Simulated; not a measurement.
# In4, a composed functional: a self-consistent calculation at fixed positions

Program: an electronic-structure code (development build), plane waves with its own PAW datasets. The cell is a known structure type with other elements put in, then strained and with its atoms displaced. It was generated, and needn't be a real material.

## Input

Lengths are in Å, energies in eV and positions fractional. Keys for the starting density, mixing and convergence are left out.

```yaml
crystal:
  lattice:
    - [4.57436, -0.086407, -0.03907]
    - [2.395937, -5.883548, 0.104692]
    - [0.036904, 0.093227, -4.249471]
  atoms:
    - { symbol: In, position: [0.147442, 0.708235, 0.75061] }
    - { symbol: In, position: [0.861314, 0.276834, 0.262858] }
    - { symbol: In, position: [0.445927, 0.145655, 0.746073] }
    - { symbol: In, position: [0.586841, 0.848017, 0.261537] }
kpoints:
  mp_grid: { grid: [3, 2, 3], shift: [0, 0, 0] }
magnetization:
  spin_polarized: false
scf:
  occupations: { method: fermi_dirac }
hamiltonian:
  pseudopotentials: { kind: paw }
  xc:
    exchange: hjs_pbesol
    correlation: pbesol
    exx: { coeff: 0.322, omega: 0.168 }
basis:
  ecutwfc: 420
```

## Result

The hybrid ran on the mesh above. Its free energy and density were then corrected to a 4×3×4 mesh, by adding the change that a PBEsol run showed between the two meshes.

- Free energy: -22222.3127 eV per cell, -5555.5782 eV per atom (its zero depends on the PAW datasets)
- Valence electrons: 52
- k-points at the start of the run: 10
- Spin: not polarised

Electrons near each atom are the smooth valence density's integral over a sphere (radii in Å: In 1.40). The spheres may overlap, only waves up to 11 Å⁻¹ are summed, and the values aren't ionic charges.

| Atom | Electrons |
|---|---|
| In 1 | 11.31 |
| In 2 | 11.32 |
| In 3 | 11.50 |
| In 4 | 11.49 |

Long-wave Fourier components of the smooth valence density, as its integral over the cell times exp(-iG·r), in electrons:

| h k l | d, Å | Re | Im |
|---|---|---|---|
| 0 1 0 | 5.833 | 8.31 | 0.04 |
| 1 1 0 | 4.312 | -4.81 | 1.65 |
| 0 0 1 | 4.246 | -1.66 | 0.05 |
| 1 0 0 | 4.202 | -5.31 | 1.44 |
| 0 1 -1 | 3.506 | 2.49 | 0.87 |
| 0 1 1 | 3.364 | -3.18 | -0.12 |
| 1 0 1 | 3.037 | 18.6 | -1.72 |
| 1 1 1 | 3.027 | -18.6 | 0.97 |
| 1 1 -1 | 3.024 | 19.1 | 0.23 |
| 1 2 0 | 3.019 | -15.7 | -0.76 |
| 1 0 -1 | 2.939 | -17.5 | 0.28 |
| 0 2 0 | 2.917 | -17.5 | -1.41 |
| 1 -1 0 | 2.908 | -15.9 | 1.32 |
| 1 2 -1 | 2.486 | 18.4 | 0.17 |

This state isn't known to be the ground state.
